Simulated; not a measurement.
# SnF2N2H4, r2SCAN: a self-consistent calculation at fixed positions

Program: an electronic-structure code (development build), plane waves with its own PAW datasets. The cell is a slab in vacuum. It was generated, and needn't be a real material.

## Input

Lengths are in Å, energies in eV and positions fractional. Keys for the starting density, mixing and convergence are left out.

```yaml
crystal:
  lattice:
    - [5.645328, 0.0, 0.0]
    - [-0.753238, -3.166578, 0.0]
    - [0.0, 0.0, 21.02798412]
  atoms:
    - { symbol: Sn, position: [0.099628, 0.054424, 0.46423736] }
    - { symbol: F, position: [0.786092, 0.891893, 0.40422325] }
    - { symbol: F, position: [0.424293, 0.179592, 0.52109029] }
    - { symbol: "N", position: [0.249363, 0.604647, 0.40871567] }
    - { symbol: "N", position: [0.968564, 0.462477, 0.51764284] }
    - { symbol: H, position: [0.505949, 0.685678, 0.59577675] }
    - { symbol: H, position: [0.028546, 0.451168, 0.57010341] }
    - { symbol: H, position: [0.431602, 0.724283, 0.41117884] }
    - { symbol: H, position: [0.770061, 0.353592, 0.51465636] }
kpoints:
  mp_grid: { grid: [4, 6, 1], shift: [0.5, 0.5, 0.0] }
magnetization:
  spin_polarized: false
scf:
  occupations: { method: fermi_dirac, width: 0.1294 }
  lower_state_search: "off"
hamiltonian:
  pseudopotentials: { kind: paw }
  xc: r2scan
efield:
  axis: 3
  dipole_correction: true
  amplitude: -0.087
basis:
  ecutwfc: 500
```

## Result

- Free energy: -8487.4086 eV per cell, -943.0454 eV per atom (its zero depends on the PAW datasets)
- Energy extrapolated to zero smearing: -8487.2636 eV per cell
- Valence electrons: 42
- k-points at the start of the run: 12
- Spin: not polarised

Electrons near each atom are the smooth valence density's integral over a sphere (radii in Å: Sn 1.40, F 0.96, N 1.02, H 0.66). The spheres may overlap, only waves up to 11 Å⁻¹ are summed, and the values aren't ionic charges.

| Atom | Electrons |
|---|---|
| Sn 1 | 12.49 |
| F 2 | 6.67 |
| F 3 | 6.66 |
| N 4 | 4.90 |
| N 5 | 5.21 |
| H 6 | 0.39 |
| H 7 | 0.73 |
| H 8 | 0.95 |
| H 9 | 0.80 |

Long-wave Fourier components of the smooth valence density, as its integral over the cell times exp(-iG·r), in electrons:

| h k l | d, Å | Re | Im |
|---|---|---|---|
| 0 0 1 | 21.028 | -38.7 | -7.76 |
| 0 0 2 | 10.514 | 29.9 | 12.8 |
| 0 0 3 | 7.009 | -18.6 | -13.6 |
| 1 0 0 | 5.492 | 8.52 | -6.40 |
| 1 0 1 | 5.314 | -8.22 | 3.54 |
| 1 0 -1 | 5.314 | -8.02 | 9.49 |
| 0 0 4 | 5.257 | 8.31 | 10.2 |
| 1 0 2 | 4.868 | 7.52 | -1.37 |
| 1 0 -2 | 4.868 | 6.49 | -12.1 |
| 1 0 3 | 4.323 | -6.75 | -0.05 |
| 1 0 -3 | 4.323 | -3.98 | 13.6 |
| 0 0 5 | 4.206 | -1.53 | -4.18 |
| 1 0 4 | 3.798 | 6.13 | 1.05 |
| 1 0 -4 | 3.798 | 0.86 | -13.6 |

This state isn't known to be the ground state.
